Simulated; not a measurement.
# O6Be2Cd, PBE: a self-consistent calculation at fixed positions

Program: an electronic-structure code (development build), plane waves with its own PAW datasets. The cell is a known structure type with other elements put in, at an estimated volume. It was generated, and needn't be a real material.

## Input

Lengths are in Å, energies in eV and positions fractional. Keys for the starting density, mixing and convergence are left out.

```yaml
crystal:
  lattice:
    - [1.740848, 3.015235, 0.0]
    - [-1.740848, 3.015235, 0.0]
    - [0.0, 0.0, 8.521333]
  atoms:
    - { symbol: O, position: [0.6667, 0.6666, 0.66] }
    - { symbol: O, position: [0.3333, 0.3334, 0.34] }
    - { symbol: O, position: [0.6667, 0.6666, 0.94] }
    - { symbol: O, position: [0.3333, 0.3334, 0.06] }
    - { symbol: Be, position: [0.6667, 0.6666, 0.357] }
    - { symbol: Be, position: [0.3333, 0.3334, 0.643] }
    - { symbol: O, position: [0.0, 0.0, 0.21] }
    - { symbol: O, position: [0.0, 0.0, 0.79] }
    - { symbol: Cd, position: [0.0, 0.0, 0.0] }
kpoints:
  mp_grid: { grid: [6, 6, 2], shift: [0.0, 0.0, 0.5] }
magnetization:
  spin_polarized: false
scf:
  occupations: { method: fermi_dirac }
  lower_state_search: "off"
hamiltonian:
  pseudopotentials: { kind: paw }
  xc: pbe
basis:
  ecutwfc: 420
```

## Result

- Free energy: -11824.2024 eV per cell, -1313.8003 eV per atom (its zero depends on the PAW datasets)
- Energy extrapolated to zero smearing: -11824.0024 eV per cell
- Valence electrons: 60
- k-points at the start of the run: 21
- Spin: not polarised

Electrons near each atom are the smooth valence density's integral over a sphere (radii in Å: O 0.95, Be 1.31, Cd 1.40). The spheres may overlap, only waves up to 11 Å⁻¹ are summed, and the values aren't ionic charges.

| Atom | Electrons |
|---|---|
| O 1 | 5.44 |
| O 2 | 5.44 |
| O 3 | 5.54 |
| O 4 | 5.54 |
| Be 5 | 1.41 |
| Be 6 | 1.41 |
| O 7 | 5.56 |
| O 8 | 5.56 |
| Cd 9 | 20.42 |

Long-wave Fourier components of the smooth valence density, as its integral over the cell times exp(-iG·r), in electrons:

| h k l | d, Å | Re | Im |
|---|---|---|---|
| 0 0 1 | 8.521 | 24.2 | 0.00 |
| 0 0 2 | 4.261 | 9.56 | 0.00 |
| 0 1 0 | 3.015 | 12.9 | 0.00 |
| 1 0 0 | 3.015 | 13.0 | 0.00 |
| 1 1 0 | 3.015 | 13.0 | 0.00 |
| 0 1 1 | 2.842 | 4.93 | 0.00 |
| 0 1 -1 | 2.842 | 22.1 | 0.00 |
| 1 0 1 | 2.842 | 4.93 | 0.00 |
| 1 0 -1 | 2.842 | 22.1 | 0.00 |
| 1 1 1 | 2.842 | 22.1 | 0.00 |
| 1 1 -1 | 2.842 | 4.93 | 0.00 |
| 0 0 3 | 2.840 | 19.6 | 0.00 |
| 0 1 2 | 2.461 | 4.94 | 0.00 |
| 0 1 -2 | 2.461 | 2.52 | 0.00 |

This state isn't known to be the ground state.
